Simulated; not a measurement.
# Cr3S4, r2SCAN: a self-consistent calculation at fixed positions

Program: an electronic-structure code (development build), plane waves with its own PAW datasets. The cell is a known structure type with other elements put in, then strained and with its atoms displaced. It was generated, and needn't be a real material.

## Input

Lengths are in Å, energies in eV and positions fractional. Keys for the starting density, mixing and convergence are left out.

```yaml
crystal:
  lattice:
    - [-0.061225, 3.461251, -0.034924]
    - [2.695475, -1.837597, 5.549805]
    - [5.829298, -0.106919, -0.07807]
  atoms:
    - { symbol: Cr, position: [0.500836, 0.993316, 0.481562], spin: 3.0 }
    - { symbol: Cr, position: [0.247871, 0.499519, 0.765075], spin: 3.0 }
    - { symbol: Cr, position: [0.771969, 0.525355, 0.218385], spin: 3.0 }
    - { symbol: S, position: [0.843134, 0.729048, 0.476019] }
    - { symbol: S, position: [0.119974, 0.256421, 0.532106] }
    - { symbol: S, position: [0.373562, 0.739409, 0.980258] }
    - { symbol: S, position: [0.614292, 0.255648, 0.049956] }
kpoints:
  mp_grid: { grid: [6, 3, 4], shift: [0.0, 0.5, 0.0] }
magnetization:
  spin_polarized: true
scf:
  occupations: { method: fermi_dirac }
hamiltonian:
  pseudopotentials: { kind: paw }
  xc: r2scan
basis:
  ecutwfc: 500
```

## Result

- Free energy: -13777.9555 eV per cell, -1968.2794 eV per atom (its zero depends on the PAW datasets)
- Energy extrapolated to zero smearing: -13777.9236 eV per cell
- Valence electrons: 66
- k-points at the start of the run: 38
- Spin: collinear
- Total spin moment of the cell: about 3.9 μB

Electrons near each atom are the smooth valence density's integral over a sphere (radii in Å: Cr 1.40, S 1.32). The spheres may overlap, only waves up to 11 Å⁻¹ are summed, and the values aren't ionic charges. The spin moments are the program's own, from other spheres that don't overlap.

| Atom | Electrons | Spin moment, μB |
|---|---|---|
| Cr 1 | 13.40 | 3.08 |
| Cr 2 | 13.53 | -2.30 |
| Cr 3 | 13.72 | 2.63 |
| S 4 | 5.65 | -0.02 |
| S 5 | 5.50 | -0.04 |
| S 6 | 5.60 | -0.04 |
| S 7 | 5.57 | 0.00 |

Long-wave Fourier components of the smooth valence density, as the integral over the cell of the density times exp(-iG·r), in electrons:

| h k l | d, Å | Re | Im |
|---|---|---|---|
| 0 1 0 | 5.567 | -13.3 | 2.33 |
| 0 0 1 | 5.285 | -8.42 | -1.82 |
| 0 1 1 | 5.036 | -13.3 | -1.55 |
| 1 -1 0 | 3.323 | -9.48 | 0.70 |
| 1 0 0 | 3.284 | -8.91 | 0.26 |
| 0 1 -1 | 3.215 | -13.7 | 1.33 |
| 0 2 1 | 3.049 | -9.51 | -1.23 |
| 1 -1 -1 | 3.023 | 22.4 | -2.81 |
| 1 0 1 | 2.926 | 22.2 | 0.73 |
| 0 1 2 | 2.909 | 22.3 | 3.43 |
| 0 2 0 | 2.783 | 17.1 | -2.59 |
| 1 0 -1 | 2.670 | -14.9 | -0.07 |
| 1 -2 -1 | 2.643 | -1.30 | -1.91 |
| 0 0 2 | 2.642 | -0.40 | -0.68 |

This state isn't known to be the ground state.
